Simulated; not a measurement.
# Co2C2O6, PBE +U: a self-consistent calculation at fixed positions

Program: an electronic-structure code (development build), plane waves with its own PAW datasets. The cell is a known structure type with other elements put in, at an estimated volume. It was generated, and needn't be a real material.

## Input

Lengths are in Å, energies in eV and positions fractional. Keys for the starting density, mixing and convergence are left out.

```yaml
crystal:
  lattice:
    - [4.44763921, 0.0, 0.0]
    - [-2.22381911, 3.85177071, 0.0]
    - [-2.22381911, 1.28392324, 4.84170974]
  symmetry: { detect: false, time_reversal: true }
  atoms:
    - { symbol: Co, position: [0.0, 0.0, 0.0], spin: 3.0 }
    - { symbol: Co, position: [0.5, 0.5, 0.5], spin: 3.0 }
    - { symbol: C, position: [0.25, 0.75, 0.75] }
    - { symbol: C, position: [0.75, 0.25, 0.25] }
    - { symbol: O, position: [0.5264, 0.75, 0.75] }
    - { symbol: O, position: [0.25, 0.0264, 0.75] }
    - { symbol: O, position: [0.9736, 0.4736, 0.75] }
    - { symbol: O, position: [0.4736, 0.25, 0.25] }
    - { symbol: O, position: [0.75, 0.9736, 0.25] }
    - { symbol: O, position: [0.0264, 0.5264, 0.25] }
kpoints:
  mp_grid: { grid: [5, 5, 4], shift: [0.0, 0.0, 0.0] }
magnetization:
  spin_polarized: true
scf:
  occupations: { method: cold, width: 0.2004 }
  lower_state_search: standard
hamiltonian:
  pseudopotentials: { kind: paw }
  xc: pbe
  hubbard:
    projectors: all-electron-ortho-atomic
    sites:
      - { species: Co, l: d, u_eff: 1.08 }
      - { species: O, l: p, u_eff: 0.0 }
    v: [{ species: [Co, O], l: [d, p], v: 0.69, r_cut: 2.431 }]
basis:
  ecutwfc: 420
```

## Result

- Free energy: -14153.3017 eV per cell, -1415.3302 eV per atom (its zero depends on the PAW datasets)
- Energy extrapolated to zero smearing: -14153.3017 eV per cell
- Valence electrons: 78
- k-points at the start of the run: 51
- Spin: collinear
- Total spin moment of the cell: about 0.0 μB

Electrons near each atom are the smooth valence density's integral over a sphere (radii in Å: Co 1.39, C 1.06, O 0.95). The spheres may overlap, only waves up to 11 Å⁻¹ are summed, and the values aren't ionic charges. The spin moments are the program's own, from other spheres that don't overlap.

| Atom | Electrons | Spin moment, μB |
|---|---|---|
| Co 1 | 16.85 | 2.43 |
| Co 2 | 16.85 | -2.43 |
| C 3 | 6.75 | 0.00 |
| C 4 | 6.75 | 0.00 |
| O 5 | 6.13 | 0.00 |
| O 6 | 6.13 | 0.00 |
| O 7 | 6.13 | 0.00 |
| O 8 | 6.13 | 0.00 |
| O 9 | 6.13 | 0.00 |
| O 10 | 6.13 | 0.00 |

Long-wave Fourier components of the smooth valence density, as its integral over the cell times exp(-iG·r), in electrons:

| h k l | d, Å | Re | Im |
|---|---|---|---|
| 0 1 1 | 3.403 | 15.4 | 0.00 |
| 1 0 -1 | 3.403 | 15.4 | 0.00 |
| 1 -1 0 | 3.403 | 15.4 | 0.00 |
| 0 1 -1 | 2.642 | 32.3 | 0.00 |
| 1 0 1 | 2.642 | 32.3 | 0.00 |
| 1 -1 -2 | 2.642 | 32.3 | 0.00 |
| 0 0 2 | 2.421 | -3.73 | 0.00 |
| 1 1 0 | 2.224 | 14.6 | 0.00 |
| 1 -2 -1 | 2.224 | 14.6 | 0.00 |
| 2 -1 -1 | 2.224 | 14.6 | 0.00 |
| 1 1 -1 | 2.021 | -14.2 | 0.00 |
| 1 1 1 | 2.021 | 14.2 | 0.00 |
| 1 -2 0 | 2.021 | 14.2 | 0.00 |
| 1 -2 -2 | 2.021 | -14.2 | 0.00 |

This state isn't known to be the ground state.
